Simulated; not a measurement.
# Sr2Mg2F8, PBE: a self-consistent calculation at fixed positions

Program: an electronic-structure code (development build), plane waves with its own PAW datasets. The cell is a slab in vacuum. It was generated, and needn't be a real material.

## Input

Lengths are in Å, energies in eV and positions fractional. Keys for the starting density, mixing and convergence are left out.

```yaml
crystal:
  lattice:
    - [6.667603, 0.0, 0.0]
    - [0.998677, 7.202073, 0.0]
    - [0.0, 0.0, 20.32933279]
  atoms:
    - { symbol: Sr, position: [0.673998, 0.225543, 0.56297731] }
    - { symbol: Sr, position: [0.423564, 0.674916, 0.43702269] }
    - { symbol: Mg, position: [0.161688, 0.090905, 0.54093869] }
    - { symbol: Mg, position: [0.871309, 0.819592, 0.43868717] }
    - { symbol: F, position: [0.6453, 0.306318, 0.44068741] }
    - { symbol: F, position: [0.081361, 0.64679, 0.46897685] }
    - { symbol: F, position: [0.298508, 0.862474, 0.54864293] }
    - { symbol: F, position: [0.944702, 0.034899, 0.48127945] }
    - { symbol: F, position: [0.98044, 0.333597, 0.5288141] }
    - { symbol: F, position: [0.452508, 0.528891, 0.54400401] }
    - { symbol: F, position: [0.291632, 0.14425, 0.46139504] }
    - { symbol: F, position: [0.700602, 0.774158, 0.51242841] }
kpoints:
  mp_grid: { grid: [3, 3, 1], shift: [0.5, 0.0, 0.0] }
magnetization:
  spin_polarized: false
scf:
  occupations: { method: fermi_dirac }
hamiltonian:
  pseudopotentials: { kind: paw }
  xc: pbe
basis:
  ecutwfc: 420
efield:
  axis: 3
  dipole_correction: true
  amplitude: 0.14
```

## Result

- Free energy: -17412.6661 eV per cell, -1451.0555 eV per atom (its zero depends on the PAW datasets)
- Energy extrapolated to zero smearing: -17412.6546 eV per cell
- Valence electrons: 96
- k-points at the start of the run: 5
- Spin: not polarised

Electrons near each atom are the smooth valence density's integral over a sphere (radii in Å: Sr 1.40, Mg 1.40, F 0.96). The spheres may overlap, only waves up to 11 Å⁻¹ are summed, and the values aren't ionic charges.

| Atom | Electrons |
|---|---|
| Sr 1 | 7.96 |
| Sr 2 | 7.97 |
| Mg 3 | 10.02 |
| Mg 4 | 9.62 |
| F 5 | 6.62 |
| F 6 | 6.69 |
| F 7 | 6.71 |
| F 8 | 6.75 |
| F 9 | 6.67 |
| F 10 | 6.65 |
| F 11 | 6.68 |
| F 12 | 6.67 |

Long-wave Fourier components of the smooth valence density, as the integral over the cell of the density times exp(-iG·r), in electrons:

| h k l | d, Å | Re | Im |
|---|---|---|---|
| 0 0 1 | 20.329 | -91.2 | -1.78 |
| 0 0 2 | 10.165 | 77.8 | 2.98 |
| 0 1 0 | 7.202 | 8.21 | 1.66 |
| 0 1 1 | 6.789 | -2.81 | -0.58 |
| 0 1 -1 | 6.789 | -13.3 | -2.68 |
| 0 0 3 | 6.776 | -58.3 | -3.24 |
| 1 0 0 | 6.604 | 2.53 | -1.39 |
| 1 0 1 | 6.281 | -1.15 | 0.52 |
| 1 0 -1 | 6.281 | -5.36 | 2.72 |
| 0 1 2 | 5.877 | -1.73 | -0.23 |
| 0 1 -2 | 5.877 | 17.0 | 3.28 |
| 1 0 2 | 5.538 | 1.12 | 0.01 |
| 1 0 -2 | 5.538 | 9.23 | -4.40 |
| 1 1 0 | 5.239 | 15.4 | -5.90 |

This state isn't known to be the ground state.
